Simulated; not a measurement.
# Pr4Tm2Pd4, PBE +U: a self-consistent calculation at fixed positions

Program: an electronic-structure code (development build), plane waves with its own PAW datasets. The cell is a known structure type with other elements put in, at an estimated volume. It was generated, and needn't be a real material.

## Input

Lengths are in Å, energies in eV and positions fractional. Keys for the starting density, mixing and convergence are left out.

```yaml
crystal:
  lattice:
    - [7.92319142, 0.0, 0.0]
    - [0.0, 7.92319142, 0.0]
    - [0.0, 0.0, 3.69305178]
  atoms:
    - { symbol: Pr, position: [0.1716, 0.6716, 0.5], spin: 2.0 }
    - { symbol: Pr, position: [0.3284, 0.1716, 0.5], spin: -2.0 }
    - { symbol: Pr, position: [0.8284, 0.3284, 0.5], spin: 2.0 }
    - { symbol: Pr, position: [0.6716, 0.8284, 0.5], spin: -2.0 }
    - { symbol: Tm, position: [0.0, 0.0, 0.0], spin: 2.0 }
    - { symbol: Tm, position: [0.5, 0.5, 0.0], spin: -2.0 }
    - { symbol: Pd, position: [0.3706, 0.8706, 0.0], spin: 1.0 }
    - { symbol: Pd, position: [0.1294, 0.3706, 0.0], spin: -1.0 }
    - { symbol: Pd, position: [0.6294, 0.1294, 0.0], spin: 1.0 }
    - { symbol: Pd, position: [0.8706, 0.6294, 0.0], spin: -1.0 }
kpoints:
  mp_grid: { grid: [3, 3, 5], shift: [0.5, 0.5, 0.0] }
magnetization:
  spin_polarized: true
scf:
  occupations: { method: fermi_dirac }
hamiltonian:
  pseudopotentials: { kind: paw }
  xc: pbe
  hubbard:
    projectors: all-electron-ortho-atomic
    sites:
      - { species: Pr, l: f, u_eff: 2.45 }
      - { species: Tm, l: f, u_eff: 4.06 }
basis:
  ecutwfc: 420
```

## Result

- Free energy: -81455.5846 eV per cell, -8145.5585 eV per atom (its zero depends on the PAW datasets)
- Energy extrapolated to zero smearing: -81455.4389 eV per cell
- Valence electrons: 170
- k-points at the start of the run: 23 (the crystal's symmetry wasn't imposed)
- Spin: collinear
- Total spin moment of the cell: about 0.0 μB

Electrons near each atom are the smooth valence density's integral over a sphere (radii in Å: Pr 1.40, Tm 1.40, Pd 1.40). The spheres may overlap, only waves up to 11 Å⁻¹ are summed, and the values aren't ionic charges. The spin moments are the program's own, from other spheres that don't overlap.

| Atom | Electrons | Spin moment, μB |
|---|---|---|
| Pr 1 | 10.50 | 2.02 |
| Pr 2 | 10.50 | -2.02 |
| Pr 3 | 10.50 | 2.02 |
| Pr 4 | 10.50 | -2.02 |
| Tm 5 | 21.02 | 1.07 |
| Tm 6 | 21.02 | -1.07 |
| Pd 7 | 17.43 | 0.00 |
| Pd 8 | 17.43 | 0.00 |
| Pd 9 | 17.43 | 0.00 |
| Pd 10 | 17.43 | 0.00 |

Long-wave Fourier components of the smooth valence density, as its integral over the cell times exp(-iG·r), in electrons:

| h k l | d, Å | Re | Im |
|---|---|---|---|
| 1 1 0 | 5.603 | 1.69 | 0.00 |
| 1 -1 0 | 5.603 | 1.69 | 0.00 |
| 0 2 0 | 3.962 | 15.9 | 0.00 |
| 2 0 0 | 3.962 | 15.9 | 0.00 |
| 0 0 1 | 3.693 | 60.1 | 0.00 |
| 1 2 0 | 3.543 | 17.8 | 0.00 |
| 1 -2 0 | 3.543 | -17.8 | 0.00 |
| 2 1 0 | 3.543 | -17.8 | 0.00 |
| 2 -1 0 | 3.543 | 17.8 | 0.00 |
| 1 1 1 | 3.083 | 14.9 | 0.00 |
| 1 1 -1 | 3.083 | 14.9 | 0.00 |
| 1 -1 1 | 3.083 | 14.9 | 0.00 |
| 1 -1 -1 | 3.083 | 14.9 | 0.00 |
| 2 2 0 | 2.801 | 36.7 | 0.00 |

This state isn't known to be the ground state. An open f shell has many self-consistent states, and a run often ends in a higher one.
